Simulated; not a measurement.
# CrF6Mg, PBE +U: a self-consistent calculation at fixed positions

Program: an electronic-structure code (development build), plane waves with its own PAW datasets. The cell is strained, with displaced atoms. It was generated, and needn't be a real material.

## Input

Lengths are in Å, energies in eV and positions fractional. Keys for the starting density, mixing and convergence are left out.

```yaml
crystal:
  lattice:
    - [5.021139, -0.000999, -0.008383]
    - [-2.511435, 4.340442, -0.000909]
    - [-0.006637, -2.89836, 4.326677]
  atoms:
    - { symbol: Cr, position: [0.987899, 0.96642, 0.988587] }
    - { symbol: F, position: [0.266838, 0.918594, 0.77021] }
    - { symbol: F, position: [0.848589, 0.100002, 0.730384] }
    - { symbol: F, position: [0.650643, 0.515634, 0.736401] }
    - { symbol: F, position: [0.745153, 0.110973, 0.230444] }
    - { symbol: F, position: [0.183544, 0.94881, 0.275156] }
    - { symbol: F, position: [0.346433, 0.473581, 0.228665] }
    - { symbol: Mg, position: [0.490482, 0.012797, 0.509145] }
kpoints:
  mp_grid: { grid: [5, 5, 4], shift: [0.5, 0.0, 0.0] }
magnetization:
  spin_polarized: true
scf:
  occupations: { method: fermi_dirac }
hamiltonian:
  pseudopotentials: { kind: paw }
  xc: pbe
  hubbard:
    projectors: all-electron-ortho-atomic
    sites: [{ species: Cr, l: d, u: 6.83, j: 0.79 }]
basis:
  ecutwfc: 420
```

## Result

- Free energy: -10152.5498 eV per cell, -1269.0687 eV per atom (its zero depends on the PAW datasets)
- Energy extrapolated to zero smearing: -10152.5493 eV per cell
- Valence electrons: 66
- k-points at the start of the run: 51
- Spin: collinear
- Total spin moment of the cell: about 2.0 μB

Electrons near each atom are the smooth valence density's integral over a sphere (radii in Å: Cr 1.40, F 0.96, Mg 1.40). The spheres may overlap, only waves up to 11 Å⁻¹ are summed, and the values aren't ionic charges. The spin moments are the program's own, from other spheres that don't overlap.

| Atom | Electrons | Spin moment, μB |
|---|---|---|
| Cr 1 | 14.67 | 1.61 |
| F 2 | 6.77 | -0.01 |
| F 3 | 6.74 | -0.01 |
| F 4 | 6.80 | -0.01 |
| F 5 | 6.72 | -0.02 |
| F 6 | 6.81 | 0.01 |
| F 7 | 6.72 | -0.03 |
| Mg 8 | 10.86 | 0.00 |

Eigenvalues of the Hubbard occupation matrices (spin up; spin down):

- Cr 1 3d: 0.30 0.30 0.36 0.97 0.97; 0.09 0.10 0.17 0.27 0.30

Long-wave Fourier components of the smooth valence density, as its integral over the cell times exp(-iG·r), in electrons:

| h k l | d, Å | Re | Im |
|---|---|---|---|
| 0 0 1 | 4.323 | 2.86 | 1.26 |
| 1 -1 0 | 4.124 | 3.86 | -3.04 |
| 0 1 -1 | 4.119 | 4.99 | 1.68 |
| 1 0 0 | 4.115 | 0.81 | -0.34 |
| 1 0 -1 | 3.617 | 24.5 | -0.43 |
| 1 -1 1 | 3.608 | 22.7 | 0.75 |
| 0 1 0 | 3.603 | 25.7 | -1.48 |
| 1 -1 -1 | 2.601 | 8.73 | 0.81 |
| 0 1 -2 | 2.600 | 10.8 | 0.40 |
| 1 0 1 | 2.594 | 6.98 | 0.94 |
| 2 -1 0 | 2.511 | 0.83 | 1.08 |
| 1 -2 1 | 2.507 | 1.27 | -2.73 |
| 1 1 -1 | 2.506 | 2.18 | 2.54 |
| 1 0 -2 | 2.231 | -1.44 | -2.23 |

This state isn't known to be the ground state.
